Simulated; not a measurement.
# O2Pa2, PBEsol: a self-consistent calculation at fixed positions

Program: an electronic-structure code (development build), plane waves with its own PAW datasets. The cell is strained, with displaced atoms. It was generated, and needn't be a real material.

## Input

Lengths are in Å, energies in eV and positions fractional. Keys for the starting density, mixing and convergence are left out.

```yaml
crystal:
  lattice:
    - [-2.489549, -0.002781, 2.495965]
    - [2.488971, 0.004056, 2.495386]
    - [0.006838, 4.996765, 0.001275]
  atoms:
    - { symbol: O, position: [0.974043, 0.967987, 0.545693] }
    - { symbol: O, position: [0.481546, 0.561794, 0.032145] }
    - { symbol: Pa, position: [0.96078, 0.973416, 0.009408] }
    - { symbol: Pa, position: [0.55012, 0.491402, 0.518554] }
kpoints:
  mp_grid: { grid: [5, 5, 4], shift: [0.5, 0.5, 0.5] }
magnetization:
  spin_polarized: false
scf:
  occupations: { method: gaussian, width: 0.1419 }
  lower_state_search: "off"
hamiltonian:
  pseudopotentials: { kind: paw }
  xc: pbesol
basis:
  ecutwfc: 420
```

## Result

- Free energy: -28059.6941 eV per cell, -7014.9235 eV per atom (its zero depends on the PAW datasets)
- Energy extrapolated to zero smearing: -28059.6585 eV per cell
- Valence electrons: 38
- k-points at the start of the run: 50
- Spin: not polarised

Electrons near each atom are the smooth valence density's integral over a sphere (radii in Å: O 0.95, Pa 1.40). The spheres may overlap, only waves up to 11 Å⁻¹ are summed, and the values aren't ionic charges.

| Atom | Electrons |
|---|---|
| O 1 | 5.71 |
| O 2 | 5.71 |
| Pa 3 | 9.97 |
| Pa 4 | 9.93 |

Long-wave Fourier components of the smooth valence density, as the integral over the cell of the density times exp(-iG·r), in electrons:

| h k l | d, Å | Re | Im |
|---|---|---|---|
| 0 0 1 | 4.997 | 0.17 | 0.95 |
| 1 0 0 | 3.525 | 0.09 | 3.66 |
| 0 1 0 | 3.525 | 0.17 | 3.44 |
| 0 1 1 | 2.883 | 0.95 | 2.95 |
| 1 0 -1 | 2.883 | 0.61 | -2.75 |
| 1 0 1 | 2.878 | -0.22 | -0.12 |
| 0 1 -1 | 2.877 | 0.61 | 0.51 |
| 0 0 2 | 2.498 | 13.0 | -4.67 |
| 1 1 0 | 2.496 | 13.2 | 0.79 |
| 1 -1 0 | 2.489 | 13.2 | 0.80 |
| 1 1 1 | 2.233 | -0.34 | -0.12 |
| 1 1 -1 | 2.232 | 0.46 | -0.91 |
| 1 -1 -1 | 2.231 | -0.68 | 2.30 |
| 1 -1 1 | 2.226 | 0.31 | 3.27 |

This state isn't known to be the ground state.
